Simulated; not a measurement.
# Cs2Cu4Br6, PBE: a self-consistent calculation at fixed positions

Program: an electronic-structure code (development build), plane waves with its own PAW datasets. The cell is strained, with displaced atoms. It was generated, and needn't be a real material.

## Input

Lengths are in Å, energies in eV and positions fractional. Keys for the starting density, mixing and convergence are left out.

```yaml
crystal:
  lattice:
    - [4.930513, 6.124106, 0.086501]
    - [4.933363, -6.126385, -0.141172]
    - [0.032196, -0.107186, -5.807229]
  atoms:
    - { symbol: Cs, position: [0.674377, 0.333497, 0.75396] }
    - { symbol: Cs, position: [0.316845, 0.672493, 0.253004] }
    - { symbol: Cu, position: [0.839842, 0.83771, 0.993038] }
    - { symbol: Cu, position: [0.136989, 0.162599, 0.489139] }
    - { symbol: Cu, position: [0.152813, 0.159166, 0.009538] }
    - { symbol: Cu, position: [0.84976, 0.850688, 0.518798] }
    - { symbol: Br, position: [0.106195, 0.89187, 0.742891] }
    - { symbol: Br, position: [0.881796, 0.108979, 0.239093] }
    - { symbol: Br, position: [0.589503, 0.841064, 0.757511] }
    - { symbol: Br, position: [0.39455, 0.165871, 0.233701] }
    - { symbol: Br, position: [0.820916, 0.58554, 0.257694] }
    - { symbol: Br, position: [0.170339, 0.405668, 0.748673] }
kpoints:
  mp_grid: { grid: [3, 3, 3], shift: [0.5, 0.5, 0.5] }
magnetization:
  spin_polarized: false
scf:
  occupations: { method: fermi_dirac, width: 0.0647 }
  lower_state_search: "off"
hamiltonian:
  pseudopotentials: { kind: paw }
  xc: pbe
basis:
  ecutwfc: 420
```

## Result

- Free energy: -54550.5701 eV per cell, -4545.8808 eV per atom (its zero depends on the PAW datasets)
- Energy extrapolated to zero smearing: -54550.5701 eV per cell
- Valence electrons: 136
- k-points at the start of the run: 14
- Spin: not polarised

Electrons near each atom are the smooth valence density's integral over a sphere (radii in Å: Cs 1.40, Cu 1.40, Br 1.40). The spheres may overlap, only waves up to 11 Å⁻¹ are summed, and the values aren't ionic charges.

| Atom | Electrons |
|---|---|
| Cs 1 | 6.68 |
| Cs 2 | 6.68 |
| Cu 3 | 18.52 |
| Cu 4 | 18.50 |
| Cu 5 | 18.63 |
| Cu 6 | 18.51 |
| Br 7 | 6.23 |
| Br 8 | 6.21 |
| Br 9 | 6.16 |
| Br 10 | 6.20 |
| Br 11 | 6.13 |
| Br 12 | 6.15 |

Long-wave Fourier components of the smooth valence density, as its integral over the cell times exp(-iG·r), in electrons:

| h k l | d, Å | Re | Im |
|---|---|---|---|
| 0 1 0 | 7.682 | 37.8 | -0.97 |
| 1 0 0 | 7.681 | 41.0 | 1.23 |
| 1 -1 0 | 6.122 | 66.5 | 3.16 |
| 0 0 1 | 5.804 | 0.81 | 0.62 |
| 1 1 0 | 4.932 | -21.1 | -0.76 |
| 0 1 1 | 4.703 | -3.84 | 0.72 |
| 1 0 -1 | 4.663 | 1.53 | -0.29 |
| 1 0 1 | 4.598 | -7.09 | 0.00 |
| 0 1 -1 | 4.561 | 3.69 | -0.45 |
| 1 -1 -1 | 4.292 | 1.33 | -2.70 |
| 1 -1 1 | 4.136 | -0.65 | -1.38 |
| 0 2 0 | 3.841 | -29.2 | 1.25 |
| 2 0 0 | 3.840 | -25.9 | -1.37 |
| 1 1 1 | 3.779 | -8.13 | -0.49 |

This state isn't known to be the ground state.
